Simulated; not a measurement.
# Si2Cr2Ho, a composed functional: a self-consistent calculation at fixed positions

Program: an electronic-structure code (development build), plane waves with its own PAW datasets. The cell is a known structure type with other elements put in, at an estimated volume. It was generated, and needn't be a real material.

## Input

Lengths are in Å, energies in eV and positions fractional. Keys for the starting density, mixing and convergence are left out.

```yaml
crystal:
  lattice:
    - [0.0, 3.945748, 0.0]
    - [3.945748, 0.0, 0.0]
    - [1.972874, 1.972874, -5.297467]
  atoms:
    - { symbol: Si, position: [0.38631, 0.38631, 0.22738] }
    - { symbol: Si, position: [0.61369, 0.61369, 0.77262] }
    - { symbol: Cr, position: [0.75, 0.25, 0.5] }
    - { symbol: Cr, position: [0.25, 0.75, 0.5] }
    - { symbol: Ho, position: [0.0, 0.0, 0.0] }
kpoints:
  mp_grid: { grid: [5, 5, 4], shift: [0.0, 0.0, 0.0] }
magnetization:
  spin_polarized: false
scf:
  occupations: { method: fermi_dirac, width: 0.0295 }
  lower_state_search: "off"
hamiltonian:
  pseudopotentials: { kind: paw }
  xc:
    exchange: { pbe: { weight: 1.0, kappa: 0.522, mu: 0.1002 } }
    correlation: pbe
basis:
  ecutwfc: 420
```

## Result

- Free energy: -19059.5334 eV per cell, -3811.9067 eV per atom (its zero depends on the PAW datasets)
- Energy extrapolated to zero smearing: -19059.4650 eV per cell
- Valence electrons: 57
- k-points at the start of the run: 33
- Spin: not polarised

Electrons near each atom are the smooth valence density's integral over a sphere (radii in Å: Si 1.40, Cr 1.40, Ho 1.40). The spheres may overlap, only waves up to 11 Å⁻¹ are summed, and the values aren't ionic charges.

| Atom | Electrons |
|---|---|
| Si 1 | 3.70 |
| Si 2 | 3.70 |
| Cr 3 | 13.51 |
| Cr 4 | 13.51 |
| Ho 5 | 18.97 |

Long-wave Fourier components of the smooth valence density, as its integral over the cell times exp(-iG·r), in electrons:

| h k l | d, Å | Re | Im |
|---|---|---|---|
| 0 0 1 | 5.298 | -5.74 | 0.00 |
| 0 1 0 | 3.698 | 12.8 | 0.00 |
| 0 1 1 | 3.698 | 12.8 | 0.00 |
| 1 0 0 | 3.698 | 12.8 | 0.00 |
| 1 0 1 | 3.698 | 12.8 | 0.00 |
| 1 1 1 | 2.790 | -3.19 | 0.00 |
| 1 -1 0 | 2.790 | -3.19 | 0.00 |
| 0 0 2 | 2.649 | 27.9 | 0.00 |
| 0 1 2 | 2.631 | 13.0 | 0.00 |
| 0 1 -1 | 2.631 | 13.0 | 0.00 |
| 1 0 2 | 2.631 | 13.0 | 0.00 |
| 1 0 -1 | 2.631 | 13.0 | 0.00 |
| 1 1 0 | 2.469 | 27.8 | 0.00 |
| 1 1 2 | 2.469 | 27.8 | 0.00 |

This state isn't known to be the ground state.
